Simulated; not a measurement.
# Cu2Ge2Ce2, PBE: a self-consistent calculation at fixed positions

Program: an electronic-structure code (development build), plane waves with its own PAW datasets. The cell matches entry 1533361 of the Crystallography Open Database, at 1.011 times its volume per atom.

## Input

Lengths are in Å, energies in eV and positions fractional. Keys for the starting density, mixing and convergence are left out.

```yaml
crystal:
  lattice:
    - [2.158671, 3.738926, 0.0]
    - [-2.158671, 3.738926, 0.0]
    - [0.0, 0.0, 7.94724]
  atoms:
    - { symbol: Cu, position: [0.3333, 0.3334, 0.25] }
    - { symbol: Cu, position: [0.6666, 0.6667, 0.75] }
    - { symbol: Ge, position: [0.3333, 0.3334, 0.75] }
    - { symbol: Ge, position: [0.6666, 0.6667, 0.25] }
    - { symbol: Ce, position: [0.0, 0.0, 0.0] }
    - { symbol: Ce, position: [0.0, 0.0, 0.5] }
kpoints:
  mp_grid: { grid: [5, 5, 3], shift: [0.0, 0.0, 0.0] }
magnetization:
  spin_polarized: false
scf:
  occupations: { method: fermi_dirac }
  lower_state_search: "off"
hamiltonian:
  pseudopotentials: { kind: paw }
  xc: pbe
basis:
  ecutwfc: 420
```

## Result

- Free energy: -34995.1144 eV per cell, -5832.5191 eV per atom (its zero depends on the PAW datasets)
- Energy extrapolated to zero smearing: -34994.8628 eV per cell
- Valence electrons: 90
- k-points at the start of the run: 18
- Spin: not polarised

Electrons near each atom are the smooth valence density's integral over a sphere (radii in Å: Cu 1.40, Ge 1.40, Ce 1.40). The spheres may overlap, only waves up to 11 Å⁻¹ are summed, and the values aren't ionic charges.

| Atom | Electrons |
|---|---|
| Cu 1 | 18.60 |
| Cu 2 | 18.60 |
| Ge 3 | 13.08 |
| Ge 4 | 13.08 |
| Ce 5 | 9.37 |
| Ce 6 | 9.37 |

Long-wave Fourier components of the smooth valence density, as its integral over the cell times exp(-iG·r), in electrons:

| h k l | d, Å | Re | Im |
|---|---|---|---|
| 0 0 2 | 3.974 | -41.3 | 0.00 |
| 0 1 0 | 3.739 | -14.3 | 0.01 |
| 1 0 0 | 3.739 | -14.3 | -0.01 |
| 1 1 0 | 3.739 | -14.3 | 0.00 |
| 0 1 1 | 3.383 | -8.54 | 0.00 |
| 0 1 -1 | 3.383 | 8.54 | 0.00 |
| 1 0 1 | 3.383 | -8.54 | 0.00 |
| 1 0 -1 | 3.383 | 8.54 | 0.00 |
| 1 1 1 | 3.383 | 8.54 | 0.00 |
| 1 1 -1 | 3.383 | -8.54 | 0.00 |
| 0 1 2 | 2.723 | 30.5 | -0.01 |
| 0 1 -2 | 2.723 | 30.5 | -0.01 |
| 1 0 2 | 2.723 | 30.5 | 0.01 |
| 1 0 -2 | 2.723 | 30.5 | 0.01 |

This state isn't known to be the ground state.
